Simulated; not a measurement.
# Sr2Al2F8O4, PBE: a self-consistent calculation at fixed positions

Program: an electronic-structure code (development build), plane waves with its own PAW datasets. The cell is a known structure type with other elements put in, then strained and with its atoms displaced. It was generated, and needn't be a real material.

## Input

Lengths are in Å, energies in eV and positions fractional. Keys for the starting density, mixing and convergence are left out.

```yaml
crystal:
  lattice:
    - [5.098835, -0.001825, 0.059001]
    - [-2.414473, 6.55443, 0.009577]
    - [-0.528916, -1.649501, 6.949526]
  atoms:
    - { symbol: Sr, position: [0.325377, 0.396869, 0.202581] }
    - { symbol: Sr, position: [0.653513, 0.608259, 0.788407] }
    - { symbol: Al, position: [0.996488, 0.803211, 0.345915] }
    - { symbol: Al, position: [0.045487, 0.180231, 0.646307] }
    - { symbol: F, position: [0.215914, 0.672572, 0.28575] }
    - { symbol: F, position: [0.748086, 0.291198, 0.702704] }
    - { symbol: F, position: [0.250847, 0.042606, 0.223122] }
    - { symbol: F, position: [0.81105, 0.984362, 0.798165] }
    - { symbol: F, position: [0.776891, 0.6947, 0.122962] }
    - { symbol: F, position: [0.284459, 0.339286, 0.878877] }
    - { symbol: F, position: [0.199703, 0.366124, 0.524708] }
    - { symbol: F, position: [0.795283, 0.612024, 0.427541] }
    - { symbol: O, position: [0.774253, 0.241889, 0.131015] }
    - { symbol: O, position: [0.220743, 0.739858, 0.836267] }
    - { symbol: O, position: [0.223733, 0.974489, 0.590091] }
    - { symbol: O, position: [0.782013, 0.028377, 0.42463] }
kpoints:
  mp_grid: { grid: [4, 3, 3], shift: [0.0, 0.0, 0.0] }
magnetization:
  spin_polarized: false
scf:
  occupations: { method: fermi_dirac }
  lower_state_search: "off"
hamiltonian:
  pseudopotentials: { kind: paw }
  xc: pbe
basis:
  ecutwfc: 420
```

## Result

- Free energy: -16901.8091 eV per cell, -1056.3631 eV per atom (its zero depends on the PAW datasets)
- Energy extrapolated to zero smearing: -16901.4725 eV per cell
- Valence electrons: 106
- k-points at the start of the run: 19
- Spin: not polarised

Electrons near each atom are the smooth valence density's integral over a sphere (radii in Å: Sr 1.40, Al 1.40, F 0.96, O 0.95). The spheres may overlap, only waves up to 11 Å⁻¹ are summed, and the values aren't ionic charges.

| Atom | Electrons |
|---|---|
| Sr 1 | 8.16 |
| Sr 2 | 8.06 |
| Al 3 | 4.86 |
| Al 4 | 3.87 |
| F 5 | 6.82 |
| F 6 | 6.67 |
| F 7 | 6.60 |
| F 8 | 6.62 |
| F 9 | 6.79 |
| F 10 | 6.77 |
| F 11 | 6.79 |
| F 12 | 6.82 |
| O 13 | 5.14 |
| O 14 | 5.16 |
| O 15 | 5.42 |
| O 16 | 5.36 |

Long-wave Fourier components of the smooth valence density, as its integral over the cell times exp(-iG·r), in electrons:

| h k l | d, Å | Re | Im |
|---|---|---|---|
| 0 0 1 | 6.965 | -4.41 | -1.14 |
| 0 1 0 | 6.385 | -7.13 | -1.51 |
| 0 1 -1 | 5.344 | -8.42 | -1.22 |
| 1 0 0 | 4.738 | 6.33 | -1.04 |
| 1 -1 0 | 4.717 | 13.4 | -0.62 |
| 0 1 1 | 4.253 | 0.95 | 3.01 |
| 1 0 -1 | 4.198 | 1.91 | 2.90 |
| 1 -1 1 | 3.958 | -2.08 | 1.26 |
| 1 -1 -1 | 3.856 | 8.86 | -0.38 |
| 1 0 1 | 3.686 | -14.4 | -0.70 |
| 0 0 2 | 3.482 | -18.4 | 1.97 |
| 0 1 -2 | 3.396 | 10.9 | -0.39 |
| 1 1 0 | 3.275 | 1.17 | 4.95 |
| 1 -2 0 | 3.255 | -19.9 | -0.41 |

This state isn't known to be the ground state.
